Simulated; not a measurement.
# HgO2, a composed functional: a self-consistent calculation at fixed positions

Program: an electronic-structure code (development build), plane waves with its own PAW datasets. The system is an isolated atom, molecule or cluster in a periodic box.

## Input

Lengths are in Å, energies in eV and positions fractional. Keys for the starting density, mixing and convergence are left out.

```yaml
crystal:
  lattice:
    - [12.159675, 0.0, 0.0]
    - [0.0, 12.159675, 0.0]
    - [0.0, 0.0, 12.159675]
  atoms:
    - { symbol: Hg, position: [0.5, 0.5, 0.5] }
    - { symbol: O, position: [0.623952134, 0.5, 0.585989378] }
    - { symbol: O, position: [0.376047866, 0.5, 0.585989378] }
kpoints:
  mp_grid: { grid: [1, 1, 1], shift: [0.0, 0.0, 0.0] }
magnetization:
  spin_polarized: false
scf:
  occupations: { method: fermi_dirac }
  lower_state_search: "off"
hamiltonian:
  pseudopotentials: { kind: paw }
  xc: { exchange: { slater: 0.17, b88: 0.83 }, correlation: pbesol }
basis:
  ecutwfc: 420
```

## Result

- Free energy: -14921.5824 eV per cell, -4973.8608 eV per atom (its zero depends on the PAW datasets)
- Energy extrapolated to zero smearing: -14921.4949 eV per cell
- Valence electrons: 32
- k-points at the start of the run: 1
- Spin: not polarised

Electrons near each atom are the smooth valence density's integral over a sphere (radii in Å: Hg 1.40, O 0.95). The spheres may overlap, only waves up to 11 Å⁻¹ are summed, and the values aren't ionic charges.

| Atom | Electrons |
|---|---|
| Hg 1 | 19.05 |
| O 2 | 5.45 |
| O 3 | 5.45 |

Long-wave Fourier components of the smooth valence density, as its integral over the cell times exp(-iG·r), in electrons:

| h k l | d, Å | Re | Im |
|---|---|---|---|
| 0 0 1 | 12.160 | -29.4 | 6.32 |
| 0 1 0 | 12.160 | -31.1 | 0.00 |
| 1 0 0 | 12.160 | -27.6 | 0.00 |
| 0 1 1 | 8.598 | 28.5 | -6.16 |
| 0 1 -1 | 8.598 | 28.5 | 6.16 |
| 1 0 1 | 8.598 | 25.6 | -4.40 |
| 1 0 -1 | 8.598 | 25.6 | 4.40 |
| 1 1 0 | 8.598 | 26.8 | 0.00 |
| 1 -1 0 | 8.598 | 26.8 | 0.00 |
| 1 1 1 | 7.020 | -24.9 | 4.29 |
| 1 1 -1 | 7.020 | -24.9 | -4.29 |
| 1 -1 1 | 7.020 | -24.9 | 4.29 |
| 1 -1 -1 | 7.020 | -24.9 | -4.29 |
| 0 0 2 | 6.080 | 22.6 | -10.1 |

This state isn't known to be the ground state.
